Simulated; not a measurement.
# Ba2Sb4, r2SCAN: a self-consistent calculation at fixed positions

Program: an electronic-structure code (development build), plane waves with its own PAW datasets. The cell is a known structure type with other elements put in, at an estimated volume, with no exact symmetry. It was generated, and needn't be a real material.

## Input

Lengths are in Å, energies in eV and positions fractional. Keys for the starting density, mixing and convergence are left out.

```yaml
crystal:
  lattice:
    - [5.1265069, -0.15280392, 0.00977329]
    - [-0.12859871, 4.37724311, 0.0724219]
    - [-1.85336151, 0.20935925, 9.39298306]
  atoms:
    - { symbol: Ba, position: [0.455751, 0.210931, 0.291193] }
    - { symbol: Ba, position: [0.551579, 0.789792, 0.714499] }
    - { symbol: Sb, position: [0.858021, 0.260625, 0.048646] }
    - { symbol: Sb, position: [0.156666, 0.757256, 0.9864] }
    - { symbol: Sb, position: [0.024894, 0.255427, 0.582997] }
    - { symbol: Sb, position: [0.94518, 0.763121, 0.405088] }
kpoints:
  mp_grid: { grid: [4, 4, 2], shift: [0.5, 0.0, 0.0] }
magnetization:
  spin_polarized: false
scf:
  occupations: { method: fermi_dirac }
  lower_state_search: "off"
hamiltonian:
  pseudopotentials: { kind: paw }
  xc: r2scan
basis:
  ecutwfc: 500
```

## Result

- Free energy: -37930.1994 eV per cell, -6321.6999 eV per atom (its zero depends on the PAW datasets)
- Energy extrapolated to zero smearing: -37930.1759 eV per cell
- Valence electrons: 80
- k-points at the start of the run: 16
- Spin: not polarised

Electrons near each atom are the smooth valence density's integral over a sphere (radii in Å: Ba 1.40, Sb 1.40). The spheres may overlap, only waves up to 11 Å⁻¹ are summed, and the values aren't ionic charges.

| Atom | Electrons |
|---|---|
| Ba 1 | 7.40 |
| Ba 2 | 7.35 |
| Sb 3 | 13.15 |
| Sb 4 | 13.14 |
| Sb 5 | 13.23 |
| Sb 6 | 13.22 |

Long-wave Fourier components of the smooth valence density, as the integral over the cell of the density times exp(-iG·r), in electrons:

| h k l | d, Å | Re | Im |
|---|---|---|---|
| 0 0 1 | 9.393 | -0.53 | -3.88 |
| 1 0 0 | 5.026 | 25.5 | 1.81 |
| 1 0 -1 | 4.830 | -6.22 | -0.74 |
| 0 0 2 | 4.696 | 20.7 | -3.57 |
| 0 1 0 | 4.370 | 3.15 | -0.07 |
| 1 0 1 | 4.118 | 0.30 | -4.45 |
| 0 1 1 | 4.013 | -3.57 | 0.73 |
| 0 1 -1 | 3.913 | 0.99 | 1.52 |
| 1 0 -2 | 3.812 | 25.4 | 1.24 |
| 1 -1 0 | 3.385 | -10.3 | 0.64 |
| 1 -1 -1 | 3.354 | -4.41 | -1.53 |
| 0 1 2 | 3.253 | -22.3 | 1.69 |
| 1 1 0 | 3.216 | 6.89 | -1.60 |
| 0 1 -2 | 3.148 | 18.7 | -1.28 |

This state isn't known to be the ground state.
